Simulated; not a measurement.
# Ca2Ni2N2, PBE: a self-consistent calculation at fixed positions

Program: an electronic-structure code (development build), plane waves with its own PAW datasets. The cell matches entry 1005001 of the Crystallography Open Database, at 1.000 times its volume per atom.

## Input

Lengths are in Å, energies in eV and positions fractional. Keys for the starting density, mixing and convergence are left out.

```yaml
crystal:
  lattice:
    - [3.580997, 0.0, 0.0]
    - [0.0, 3.580997, 0.0]
    - [0.0, 0.0, 7.009791]
  atoms:
    - { symbol: Ca, position: [0.0, 0.0, 0.25] }
    - { symbol: Ca, position: [0.0, 0.0, 0.75] }
    - { symbol: Ni, position: [0.5, 0.5, 0.0] }
    - { symbol: Ni, position: [0.5, 0.5, 0.5] }
    - { symbol: "N", position: [0.0, 0.5, 0.0] }
    - { symbol: "N", position: [0.5, 0.0, 0.5] }
kpoints:
  mp_grid: { grid: [5, 5, 3], shift: [0.0, 0.0, 0.0] }
magnetization:
  spin_polarized: false
scf:
  occupations: { method: fermi_dirac }
  lower_state_search: "off"
hamiltonian:
  pseudopotentials: { kind: paw }
  xc: pbe
basis:
  ecutwfc: 420
```

## Result

- Free energy: -16085.1874 eV per cell, -2680.8646 eV per atom (its zero depends on the PAW datasets)
- Energy extrapolated to zero smearing: -16085.1174 eV per cell
- Valence electrons: 66
- k-points at the start of the run: 12
- Spin: not polarised

Electrons near each atom are the smooth valence density's integral over a sphere (radii in Å: Ca 1.40, Ni 1.38, N 1.02). The spheres may overlap, only waves up to 11 Å⁻¹ are summed, and the values aren't ionic charges.

| Atom | Electrons |
|---|---|
| Ca 1 | 8.63 |
| Ca 2 | 8.63 |
| Ni 3 | 18.34 |
| Ni 4 | 18.34 |
| N 5 | 4.96 |
| N 6 | 4.96 |

Long-wave Fourier components of the smooth valence density, as its integral over the cell times exp(-iG·r), in electrons:

| h k l | d, Å | Re | Im |
|---|---|---|---|
| 0 1 0 | 3.581 | -16.4 | 0.00 |
| 1 0 0 | 3.581 | -16.4 | 0.00 |
| 0 0 2 | 3.505 | 24.0 | 0.00 |
| 0 1 1 | 3.189 | -7.16 | 0.00 |
| 0 1 -1 | 3.189 | -7.16 | 0.00 |
| 1 0 1 | 3.189 | 7.16 | 0.00 |
| 1 0 -1 | 3.189 | 7.16 | 0.00 |
| 1 1 0 | 2.532 | 28.7 | 0.00 |
| 1 -1 0 | 2.532 | 28.7 | 0.00 |
| 0 1 2 | 2.505 | -34.0 | 0.00 |
| 0 1 -2 | 2.505 | -34.0 | 0.00 |
| 1 0 2 | 2.505 | -34.0 | 0.00 |
| 1 0 -2 | 2.505 | -34.0 | 0.00 |
| 1 1 2 | 2.053 | 9.55 | 0.00 |

This state isn't known to be the ground state.
